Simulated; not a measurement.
# Li8Zn4Si4, a composed functional: a self-consistent calculation at fixed positions

Program: an electronic-structure code (development build), plane waves with its own PAW datasets. The cell matches entry 1528031 of the Crystallography Open Database, at 0.987 times its volume per atom.

## Input

Lengths are in Å, energies in eV and positions fractional. Keys for the starting density, mixing and convergence are left out.

```yaml
crystal:
  lattice:
    - [4.22834636, 0.0, 0.0]
    - [-2.11417318, 3.66185547, 0.0]
    - [0.0, 0.0, 16.37575722]
  atoms:
    - { symbol: Li, position: [0.3333, 0.6667, 0.042] }
    - { symbol: Li, position: [0.6667, 0.3333, 0.958] }
    - { symbol: Zn, position: [0.0, 0.0, 0.385] }
    - { symbol: Zn, position: [0.0, 0.0, 0.615] }
    - { symbol: Li, position: [0.3333, 0.6667, 0.542] }
    - { symbol: Li, position: [0.6667, 0.3333, 0.458] }
    - { symbol: Zn, position: [0.0, 0.0, 0.135] }
    - { symbol: Zn, position: [0.0, 0.0, 0.865] }
    - { symbol: Si, position: [0.3333, 0.6667, 0.875] }
    - { symbol: Si, position: [0.6667, 0.3333, 0.125] }
    - { symbol: Li, position: [0.3333, 0.6667, 0.708] }
    - { symbol: Li, position: [0.6667, 0.3333, 0.292] }
    - { symbol: Li, position: [0.3333, 0.6667, 0.208] }
    - { symbol: Li, position: [0.6667, 0.3333, 0.792] }
    - { symbol: Si, position: [0.3333, 0.6667, 0.375] }
    - { symbol: Si, position: [0.6667, 0.3333, 0.625] }
kpoints:
  mp_grid: { grid: [5, 5, 2], shift: [0.0, 0.0, 0.0] }
magnetization:
  spin_polarized: false
scf:
  occupations: { method: cold, width: 0.1655 }
  lower_state_search: "off"
hamiltonian:
  pseudopotentials: { kind: paw }
  xc:
    exchange: { pbe: { weight: 1.0, kappa: 0.851, mu: 0.2635 } }
    correlation: lyp
basis:
  ecutwfc: 420
```

## Result

- Free energy: -17581.0800 eV per cell, -1098.8175 eV per atom (its zero depends on the PAW datasets)
- Energy extrapolated to zero smearing: -17581.0722 eV per cell
- Valence electrons: 88
- k-points at the start of the run: 18
- Spin: not polarised

Electrons near each atom are the smooth valence density's integral over a sphere (radii in Å: Li 1.40, Zn 1.40, Si 1.40). The spheres may overlap, only waves up to 11 Å⁻¹ are summed, and the values aren't ionic charges.

| Atom | Electrons |
|---|---|
| Li 1 | 2.68 |
| Li 2 | 2.68 |
| Zn 3 | 11.45 |
| Zn 4 | 11.45 |
| Li 5 | 2.79 |
| Li 6 | 2.79 |
| Zn 7 | 11.44 |
| Zn 8 | 11.44 |
| Si 9 | 3.44 |
| Si 10 | 3.44 |
| Li 11 | 2.68 |
| Li 12 | 2.68 |
| Li 13 | 2.79 |
| Li 14 | 2.79 |
| Si 15 | 3.41 |
| Si 16 | 3.41 |

Long-wave Fourier components of the smooth valence density, as its integral over the cell times exp(-iG·r), in electrons:

| h k l | d, Å | Re | Im |
|---|---|---|---|
| 0 0 1 | 16.376 | -2.10 | 0.00 |
| 0 0 3 | 5.459 | -5.64 | 0.00 |
| 0 0 4 | 4.094 | -37.6 | 0.00 |
| 1 0 0 | 3.662 | 25.3 | 0.00 |
| 0 1 0 | 3.662 | 25.3 | 0.00 |
| 1 -1 0 | 3.662 | 25.3 | 0.00 |
| 1 0 1 | 3.574 | -1.66 | 0.00 |
| 1 0 -1 | 3.574 | -1.63 | 0.00 |
| 0 1 1 | 3.574 | -1.63 | 0.00 |
| 0 1 -1 | 3.574 | -1.66 | 0.00 |
| 1 -1 1 | 3.574 | -1.63 | 0.00 |
| 1 -1 -1 | 3.574 | -1.66 | 0.00 |
| 1 0 2 | 3.343 | -1.59 | 0.00 |
| 1 0 -2 | 3.343 | 1.59 | 0.00 |

This state isn't known to be the ground state.
